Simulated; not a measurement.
# Cr2AlB2, HSE06: a self-consistent calculation at fixed positions

Program: an electronic-structure code (development build), plane waves with its own PAW datasets. The cell is strained, with displaced atoms. It was generated, and needn't be a real material.

## Input

Lengths are in Å, energies in eV and positions fractional. Keys for the starting density, mixing and convergence are left out.

```yaml
crystal:
  lattice:
    - [2.802485, -0.005922, 0.064162]
    - [1.412383, -5.632409, -0.106562]
    - [-0.064821, -0.074457, -2.956808]
  atoms:
    - { symbol: Cr, position: [0.114878, 0.728641, 0.979375], spin: 3.0 }
    - { symbol: Cr, position: [0.899672, 0.279439, 0.034671], spin: 3.0 }
    - { symbol: Al, position: [0.464361, 0.995963, 0.516283] }
    - { symbol: B, position: [0.297665, 0.407403, 0.559935] }
    - { symbol: B, position: [0.796173, 0.568744, 0.451378] }
kpoints:
  mp_grid: { grid: [7, 3, 6], shift: [0, 0, 0] }
magnetization:
  spin_polarized: true
scf:
  occupations: { method: fermi_dirac }
hamiltonian:
  pseudopotentials: { kind: paw }
  xc: hse06
basis:
  ecutwfc: 420
```

## Result

- Free energy: -7602.5025 eV per cell, -1520.5005 eV per atom (its zero depends on the PAW datasets)
- Energy extrapolated to zero smearing: -7602.4854 eV per cell
- Valence electrons: 37
- k-points at the start of the run: 64
- Spin: collinear
- Total spin moment of the cell: about 2.7 μB

Electrons near each atom are the smooth valence density's integral over a sphere (radii in Å: Cr 1.40, Al 1.40, B 1.15). The spheres may overlap, only waves up to 11 Å⁻¹ are summed, and the values aren't ionic charges. The spin moments are the program's own, from other spheres that don't overlap.

| Atom | Electrons | Spin moment, μB |
|---|---|---|
| Cr 1 | 14.11 | 1.42 |
| Cr 2 | 14.25 | 1.16 |
| Al 3 | 2.79 | -0.04 |
| B 4 | 3.64 | -0.06 |
| B 5 | 3.64 | -0.08 |

Long-wave Fourier components of the smooth valence density, as its integral over the cell times exp(-iG·r), in electrons:

| h k l | d, Å | Re | Im |
|---|---|---|---|
| 0 1 0 | 5.624 | -6.19 | -0.17 |
| 0 0 1 | 2.952 | 15.3 | -0.66 |
| 0 2 0 | 2.812 | -15.3 | 1.13 |
| 1 1 0 | 2.721 | 7.07 | -0.44 |
| 1 0 0 | 2.714 | 13.4 | -0.72 |
| 0 1 1 | 2.669 | -3.63 | 0.53 |
| 0 1 -1 | 2.562 | 1.46 | 0.14 |
| 1 2 0 | 2.250 | -12.4 | 1.11 |
| 1 -1 0 | 2.237 | -10.2 | -0.09 |
| 0 2 1 | 2.089 | -13.0 | 1.01 |
| 1 0 -1 | 2.056 | 8.30 | 0.11 |
| 1 1 -1 | 2.033 | 9.28 | -0.47 |
| 0 2 -1 | 1.987 | -12.9 | 0.07 |
| 1 1 1 | 1.970 | 4.34 | -0.56 |

This state isn't known to be the ground state.
